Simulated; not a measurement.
# Sr4Pd4In2, PBE: a self-consistent calculation at fixed positions

Program: an electronic-structure code (development build), plane waves with its own PAW datasets. The cell is strained, with displaced atoms. It was generated, and needn't be a real material.

## Input

Lengths are in Å, energies in eV and positions fractional. Keys for the starting density, mixing and convergence are left out.

```yaml
crystal:
  lattice:
    - [0.016482, 6.082546, 0.005585]
    - [5.297804, -3.026952, -0.004896]
    - [1.991029, -0.002104, -8.178477]
  atoms:
    - { symbol: Sr, position: [0.485161, 0.702439, 0.682318] }
    - { symbol: Sr, position: [0.827227, 0.313664, 0.884464] }
    - { symbol: Sr, position: [0.503308, 0.316259, 0.327912] }
    - { symbol: Sr, position: [0.148458, 0.667866, 0.136258] }
    - { symbol: Pd, position: [0.285462, 0.25187, 0.989286] }
    - { symbol: Pd, position: [0.019115, 0.744294, 0.493147] }
    - { symbol: Pd, position: [0.737723, 0.686489, 0.994758] }
    - { symbol: Pd, position: [0.019631, 0.299581, 0.473066] }
    - { symbol: In, position: [0.192232, 0.07067, 0.721704] }
    - { symbol: In, position: [0.845682, 0.985503, 0.24647] }
kpoints:
  mp_grid: { grid: [4, 4, 3], shift: [0.5, 0.0, 0.0] }
magnetization:
  spin_polarized: false
scf:
  occupations: { method: fermi_dirac }
  lower_state_search: "off"
hamiltonian:
  pseudopotentials: { kind: paw }
  xc: pbe
basis:
  ecutwfc: 420
```

## Result

- Free energy: -53269.4380 eV per cell, -5326.9438 eV per atom (its zero depends on the PAW datasets)
- Energy extrapolated to zero smearing: -53269.3679 eV per cell
- Valence electrons: 138
- k-points at the start of the run: 24
- Spin: not polarised

Electrons near each atom are the smooth valence density's integral over a sphere (radii in Å: Sr 1.40, Pd 1.40, In 1.40). The spheres may overlap, only waves up to 11 Å⁻¹ are summed, and the values aren't ionic charges.

| Atom | Electrons |
|---|---|
| Sr 1 | 8.05 |
| Sr 2 | 8.09 |
| Sr 3 | 8.07 |
| Sr 4 | 8.12 |
| Pd 5 | 17.30 |
| Pd 6 | 17.18 |
| Pd 7 | 17.30 |
| Pd 8 | 17.22 |
| In 9 | 11.52 |
| In 10 | 11.49 |

Long-wave Fourier components of the smooth valence density, as its integral over the cell times exp(-iG·r), in electrons:

| h k l | d, Å | Re | Im |
|---|---|---|---|
| 0 0 1 | 8.178 | 2.90 | -2.66 |
| 1 0 0 | 5.252 | 29.2 | -4.56 |
| 1 -1 0 | 5.226 | 28.8 | -7.36 |
| 0 1 0 | 5.155 | -3.03 | -4.16 |
| 0 1 1 | 4.918 | -3.31 | -0.94 |
| 1 0 1 | 4.680 | -13.1 | 0.26 |
| 1 -1 -1 | 4.669 | 17.2 | -8.44 |
| 1 0 -1 | 4.197 | -32.7 | 13.0 |
| 1 -1 1 | 4.179 | 25.2 | -3.59 |
| 0 0 2 | 4.089 | 29.6 | 5.55 |
| 0 1 -1 | 3.958 | -5.19 | -2.49 |
| 0 1 2 | 3.652 | -2.18 | -3.88 |
| 1 0 2 | 3.430 | 9.43 | 1.74 |
| 1 -1 -2 | 3.429 | 4.81 | -9.09 |

This state isn't known to be the ground state.
